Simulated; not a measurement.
# ITmO4Bi2, a composed functional: a self-consistent calculation at fixed positions

Program: an electronic-structure code (development build), plane waves with its own PAW datasets. The cell is strained, with displaced atoms. It was generated, and needn't be a real material.

## Input

Lengths are in Å, energies in eV and positions fractional. Keys for the starting density, mixing and convergence are left out.

```yaml
crystal:
  lattice:
    - [3.989019, -4.1e-05, -0.026595]
    - [-4.1e-05, 3.878972, 0.075908]
    - [-0.065432, 0.186759, 9.479685]
  atoms:
    - { symbol: I, position: [0.988496, 0.996417, 0.500611] }
    - { symbol: Tm, position: [0.000419, 0.005723, 0.995898] }
    - { symbol: O, position: [0.515648, 0.978374, 0.867348] }
    - { symbol: O, position: [0.982902, 0.502992, 0.863882] }
    - { symbol: O, position: [0.497023, 0.974492, 0.136098] }
    - { symbol: O, position: [0.991228, 0.500939, 0.138123] }
    - { symbol: Bi, position: [0.501351, 0.490748, 0.736455] }
    - { symbol: Bi, position: [0.487914, 0.50976, 0.253887] }
kpoints:
  mp_grid: { grid: [5, 5, 2], shift: [0.0, 0.0, 0.0] }
magnetization:
  spin_polarized: false
scf:
  occupations: { method: fermi_dirac, width: 0.0839 }
  lower_state_search: standard
hamiltonian:
  pseudopotentials: { kind: paw }
  xc: { exchange: r2scan, correlation: pbesol }
basis:
  ecutwfc: 500
```

## Result

- Free energy: -47607.4437 eV per cell, -5950.9305 eV per atom (its zero depends on the PAW datasets)
- Energy extrapolated to zero smearing: -47607.3366 eV per cell
- Valence electrons: 94
- k-points at the start of the run: 26
- Spin: not polarised

Electrons near each atom are the smooth valence density's integral over a sphere (radii in Å: I 1.40, Tm 1.40, O 0.95, Bi 1.40). The spheres may overlap, only waves up to 11 Å⁻¹ are summed, and the values aren't ionic charges.

| Atom | Electrons |
|---|---|
| I 1 | 15.16 |
| Tm 2 | 20.84 |
| O 3 | 5.71 |
| O 4 | 5.71 |
| O 5 | 5.74 |
| O 6 | 5.71 |
| Bi 7 | 12.59 |
| Bi 8 | 12.72 |

Long-wave Fourier components of the smooth valence density, as its integral over the cell times exp(-iG·r), in electrons:

| h k l | d, Å | Re | Im |
|---|---|---|---|
| 0 0 1 | 9.474 | 19.8 | 0.43 |
| 0 0 2 | 4.737 | 7.79 | -0.39 |
| 1 0 0 | 3.989 | 10.6 | 1.44 |
| 0 1 0 | 3.877 | 10.5 | 1.30 |
| 1 0 -1 | 3.694 | 8.01 | -0.62 |
| 1 0 1 | 3.659 | 5.19 | 0.47 |
| 0 1 1 | 3.638 | 7.87 | 0.75 |
| 0 1 -1 | 3.540 | 5.62 | -0.27 |
| 0 0 3 | 3.158 | -7.40 | 2.05 |
| 1 0 -2 | 3.072 | 42.5 | -0.56 |
| 0 1 2 | 3.059 | 42.3 | 1.18 |
| 1 0 2 | 3.031 | 40.6 | 2.75 |
| 0 1 -2 | 2.944 | 41.0 | -2.13 |
| 1 1 0 | 2.780 | 21.5 | -0.72 |

This state isn't known to be the ground state.
